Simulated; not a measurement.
# NbBr4O4Rb2, PBE: a self-consistent calculation at fixed positions

Program: an electronic-structure code (development build), plane waves with its own PAW datasets. The cell is a known structure type with other elements put in, then strained and with its atoms displaced. It was generated, and needn't be a real material.

## Input

Lengths are in Å, energies in eV and positions fractional. Keys for the starting density, mixing and convergence are left out.

```yaml
crystal:
  lattice:
    - [6.989701, -0.125028, -0.014244]
    - [-3.353689, 6.377973, -0.002236]
    - [-1.245659, -1.228103, 7.558995]
  atoms:
    - { symbol: Nb, position: [0.01408, 0.036089, 0.50449] }
    - { symbol: Br, position: [0.149943, 0.389361, 0.346701] }
    - { symbol: Br, position: [0.822787, 0.624331, 0.650106] }
    - { symbol: Br, position: [0.247461, 0.232033, 0.816338] }
    - { symbol: Br, position: [0.796269, 0.763153, 0.147983] }
    - { symbol: O, position: [0.732887, 0.97022, 0.515347] }
    - { symbol: O, position: [0.240272, 0.9769, 0.445527] }
    - { symbol: O, position: [0.30325, 0.814634, 0.097331] }
    - { symbol: O, position: [0.71598, 0.202825, 0.925228] }
    - { symbol: Rb, position: [0.56554, 0.212592, 0.236307] }
    - { symbol: Rb, position: [0.409066, 0.761788, 0.743899] }
kpoints:
  mp_grid: { grid: [3, 3, 3], shift: [0.0, 0.0, 0.0] }
magnetization:
  spin_polarized: false
scf:
  occupations: { method: fermi_dirac }
  lower_state_search: "off"
hamiltonian:
  pseudopotentials: { kind: paw }
  xc: pbe
basis:
  ecutwfc: 420
```

## Result

- Free energy: -24484.6735 eV per cell, -2225.8794 eV per atom (its zero depends on the PAW datasets)
- Energy extrapolated to zero smearing: -24484.2630 eV per cell
- Valence electrons: 83
- k-points at the start of the run: 14
- Spin: not polarised

Electrons near each atom are the smooth valence density's integral over a sphere (radii in Å: Nb 1.40, Br 1.40, O 0.95, Rb 1.40). The spheres may overlap, only waves up to 11 Å⁻¹ are summed, and the values aren't ionic charges.

| Atom | Electrons |
|---|---|
| Nb 1 | 11.63 |
| Br 2 | 5.99 |
| Br 3 | 5.91 |
| Br 4 | 6.01 |
| Br 5 | 5.85 |
| O 6 | 5.60 |
| O 7 | 5.48 |
| O 8 | 5.17 |
| O 9 | 5.17 |
| Rb 10 | 7.47 |
| Rb 11 | 7.45 |

Long-wave Fourier components of the smooth valence density, as its integral over the cell times exp(-iG·r), in electrons:

| h k l | d, Å | Re | Im |
|---|---|---|---|
| 0 0 1 | 7.555 | -13.2 | -1.15 |
| 0 1 0 | 6.231 | 20.3 | -0.15 |
| 1 -1 0 | 6.094 | 3.82 | 0.08 |
| 1 0 0 | 5.980 | 2.21 | -1.46 |
| 1 0 -1 | 5.285 | -14.5 | 2.74 |
| 0 1 -1 | 5.250 | -7.52 | 1.98 |
| 1 -1 -1 | 4.893 | -9.65 | -5.81 |
| 1 -1 1 | 4.606 | -20.1 | -0.24 |
| 0 1 1 | 4.460 | -15.2 | -2.25 |
| 1 0 1 | 4.258 | -13.5 | 1.36 |
| 0 0 2 | 3.777 | 4.56 | -1.12 |
| 1 -2 0 | 3.594 | 4.93 | 0.97 |
| 1 0 -2 | 3.565 | 5.39 | 2.57 |
| 1 1 0 | 3.524 | 3.86 | -2.37 |

This state isn't known to be the ground state.
